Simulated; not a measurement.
# S2CrNa, HSE06: a self-consistent calculation at fixed positions

Program: an electronic-structure code (development build), plane waves with its own PAW datasets. The cell is a known structure type with other elements put in, then strained and with its atoms displaced. It was generated, and needn't be a real material.

## Input

Lengths are in Å, energies in eV and positions fractional. Keys for the starting density, mixing and convergence are left out.

```yaml
crystal:
  lattice:
    - [0.024781, 3.580855, -0.10552]
    - [2.959603, -1.768964, 0.118875]
    - [-1.125301, 1.988488, -6.622952]
  atoms:
    - { symbol: S, position: [0.808976, 0.772285, 0.188329] }
    - { symbol: S, position: [0.226399, 0.232789, 0.819067] }
    - { symbol: Cr, position: [0.520993, 0.933823, 0.98263], spin: 3.0 }
    - { symbol: Na, position: [0.028022, 0.497731, 0.503056] }
kpoints:
  mp_grid: { grid: [6, 6, 3], shift: [0, 0, 0] }
magnetization:
  spin_polarized: true
scf:
  occupations: { method: fermi_dirac }
hamiltonian:
  pseudopotentials: { kind: paw }
  xc: hse06
basis:
  ecutwfc: 420
```

## Result

- Free energy: -6672.4898 eV per cell, -1668.1225 eV per atom (its zero depends on the PAW datasets)
- Energy extrapolated to zero smearing: -6672.4898 eV per cell
- Valence electrons: 35
- k-points at the start of the run: 56
- Spin: collinear
- Total spin moment of the cell: about 3.0 μB

Electrons near each atom are the smooth valence density's integral over a sphere (radii in Å: S 1.32, Cr 1.40, Na 1.40). The spheres may overlap, only waves up to 11 Å⁻¹ are summed, and the values aren't ionic charges. The spin moments are the program's own, from other spheres that don't overlap.

| Atom | Electrons | Spin moment, μB |
|---|---|---|
| S 1 | 5.49 | -0.06 |
| S 2 | 5.67 | -0.04 |
| Cr 3 | 13.67 | 2.62 |
| Na 4 | 8.30 | 0.00 |

Long-wave Fourier components of the smooth valence density, as the integral over the cell of the density times exp(-iG·r), in electrons:

| h k l | d, Å | Re | Im |
|---|---|---|---|
| 0 0 1 | 6.534 | 8.42 | 1.40 |
| 0 0 2 | 3.267 | 12.2 | 2.05 |
| 1 -1 1 | 3.040 | -0.47 | 2.44 |
| 1 0 0 | 3.034 | -1.37 | -0.11 |
| 1 0 1 | 2.968 | -10.6 | 0.79 |
| 0 1 0 | 2.917 | 2.44 | 3.57 |
| 0 1 -1 | 2.878 | 10.9 | 2.95 |
| 1 -1 0 | 2.845 | -9.26 | 5.50 |
| 1 -1 2 | 2.676 | -17.7 | 4.71 |
| 1 0 -1 | 2.577 | -17.3 | 3.24 |
| 0 1 1 | 2.490 | 16.5 | 3.95 |
| 1 0 2 | 2.460 | -0.29 | -2.28 |
| 0 1 -2 | 2.421 | -0.90 | 1.22 |
| 1 -1 -1 | 2.320 | 1.27 | 3.60 |

This state isn't known to be the ground state. A hybrid can settle in a wrong state on a partly filled d or f shell, so these values are doubtful.
